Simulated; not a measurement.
# ZnI2, r2SCAN: a self-consistent calculation at fixed positions

Program: an electronic-structure code (development build), plane waves with its own PAW datasets. The cell matches entry 9009122 of the Crystallography Open Database, at 1.020 times its volume per atom.

## Input

Lengths are in Å, energies in eV and positions fractional. Keys for the starting density, mixing and convergence are left out.

```yaml
crystal:
  lattice:
    - [4.277962, 0.0, 0.0]
    - [-2.138981, 3.704826, 0.0]
    - [0.0, 0.0, 6.583029]
  atoms:
    - { symbol: Zn, position: [0.0, 0.0, 0.0] }
    - { symbol: I, position: [0.33333, 0.66667, 0.25] }
    - { symbol: I, position: [0.66667, 0.33333, 0.75] }
kpoints:
  mp_grid: { grid: [5, 5, 3], shift: [0.0, 0.0, 0.5] }
magnetization:
  spin_polarized: false
scf:
  occupations: { method: fermi_dirac }
  lower_state_search: "off"
hamiltonian:
  pseudopotentials: { kind: paw }
  xc: r2scan
basis:
  ecutwfc: 500
```

## Result

- Free energy: -18383.2810 eV per cell, -6127.7603 eV per atom (its zero depends on the PAW datasets)
- Energy extrapolated to zero smearing: -18383.2810 eV per cell
- Valence electrons: 46
- k-points at the start of the run: 12
- Spin: not polarised

Electrons near each atom are the smooth valence density's integral over a sphere (radii in Å: Zn 1.40, I 1.40). The spheres may overlap, only waves up to 11 Å⁻¹ are summed, and the values aren't ionic charges.

| Atom | Electrons |
|---|---|
| Zn 1 | 10.80 |
| I 2 | 15.05 |
| I 3 | 15.05 |

Long-wave Fourier components of the smooth valence density, as the integral over the cell of the density times exp(-iG·r), in electrons:

| h k l | d, Å | Re | Im |
|---|---|---|---|
| 0 0 1 | 6.583 | 10.8 | 0.00 |
| 0 1 0 | 3.705 | -2.64 | 0.00 |
| 1 0 0 | 3.705 | -2.64 | 0.00 |
| 1 -1 0 | 3.705 | -2.64 | 0.00 |
| 0 0 2 | 3.292 | -13.0 | 0.00 |
| 0 1 1 | 3.229 | 27.2 | 0.00 |
| 0 1 -1 | 3.229 | -9.96 | 0.00 |
| 1 0 1 | 3.229 | -9.96 | 0.00 |
| 1 0 -1 | 3.229 | 27.2 | 0.00 |
| 1 -1 1 | 3.229 | 27.2 | 0.00 |
| 1 -1 -1 | 3.229 | -9.96 | 0.00 |
| 0 1 2 | 2.461 | 15.8 | 0.00 |
| 0 1 -2 | 2.461 | 15.7 | 0.00 |
| 1 0 2 | 2.461 | 15.7 | 0.00 |

This state isn't known to be the ground state.
